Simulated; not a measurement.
# Pt4In2Sr4, HSE06: a self-consistent calculation at fixed positions

Program: an electronic-structure code (development build), plane waves with its own PAW datasets. The cell matches entry 7222640 of the Crystallography Open Database, at 1.023 times its volume per atom.

## Input

Lengths are in Å, energies in eV and positions fractional. Keys for the starting density, mixing and convergence are left out.

```yaml
crystal:
  lattice:
    - [5.173492, 3.018038, 0.0]
    - [5.173492, -3.018038, 0.0]
    - [1.906312, 0.0, -8.146809]
  atoms:
    - { symbol: Pt, position: [0.27382, 0.99836, 0.99744] }
    - { symbol: Pt, position: [0.00164, 0.72618, 0.50256] }
    - { symbol: Pt, position: [0.72618, 0.00164, 0.00256] }
    - { symbol: Pt, position: [0.99836, 0.27382, 0.49744] }
    - { symbol: In, position: [0.1312, 0.8688, 0.75] }
    - { symbol: In, position: [0.8688, 0.1312, 0.25] }
    - { symbol: Sr, position: [0.49302, 0.21062, 0.64778] }
    - { symbol: Sr, position: [0.78938, 0.50698, 0.85222] }
    - { symbol: Sr, position: [0.50698, 0.78938, 0.35222] }
    - { symbol: Sr, position: [0.21062, 0.49302, 0.14778] }
kpoints:
  mp_grid: { grid: [2, 2, 1], shift: [0, 0, 0] }
magnetization:
  spin_polarized: false
scf:
  occupations: { method: gaussian, width: 0.0424 }
hamiltonian:
  pseudopotentials: { kind: paw }
  xc: hse06
basis:
  ecutwfc: 420
```

## Result

The hybrid ran on the mesh above. Its free energy and density were then corrected to a 4×4×3 mesh, by adding the change that a PBE run showed between the two meshes.

- Free energy: -75500.1912 eV per cell, -7550.0191 eV per atom (its zero depends on the PAW datasets)
- Valence electrons: 138
- k-points at the start of the run: 3
- Spin: not polarised

Electrons near each atom are the smooth valence density's integral over a sphere (radii in Å: Pt 1.40, In 1.40, Sr 1.40). The spheres may overlap, only waves up to 11 Å⁻¹ are summed, and the values aren't ionic charges.

| Atom | Electrons |
|---|---|
| Pt 1 | 17.00 |
| Pt 2 | 17.00 |
| Pt 3 | 17.00 |
| Pt 4 | 17.00 |
| In 5 | 11.57 |
| In 6 | 11.57 |
| Sr 7 | 8.04 |
| Sr 8 | 8.04 |
| Sr 9 | 8.04 |
| Sr 10 | 8.04 |

Long-wave Fourier components of the smooth valence density, as its integral over the cell times exp(-iG·r), in electrons:

| h k l | d, Å | Re | Im |
|---|---|---|---|
| 0 1 0 | 5.178 | 29.2 | 0.00 |
| 1 0 0 | 5.178 | 29.2 | 0.00 |
| 1 1 0 | 5.037 | 4.28 | 0.00 |
| 0 1 1 | 4.622 | 18.1 | 0.00 |
| 1 0 1 | 4.622 | -18.1 | 0.00 |
| 0 1 -1 | 4.155 | 27.5 | 0.00 |
| 1 0 -1 | 4.155 | -27.5 | 0.00 |
| 0 0 2 | 4.073 | 28.7 | 0.00 |
| 1 1 2 | 3.593 | -0.49 | 0.00 |
| 0 1 2 | 3.401 | 2.00 | 0.00 |
| 1 0 2 | 3.401 | 2.00 | 0.00 |
| 0 1 -2 | 3.034 | 18.9 | 0.00 |
| 1 0 -2 | 3.034 | 18.9 | 0.00 |
| 1 -1 0 | 3.018 | -12.0 | 0.00 |

This state isn't known to be the ground state.
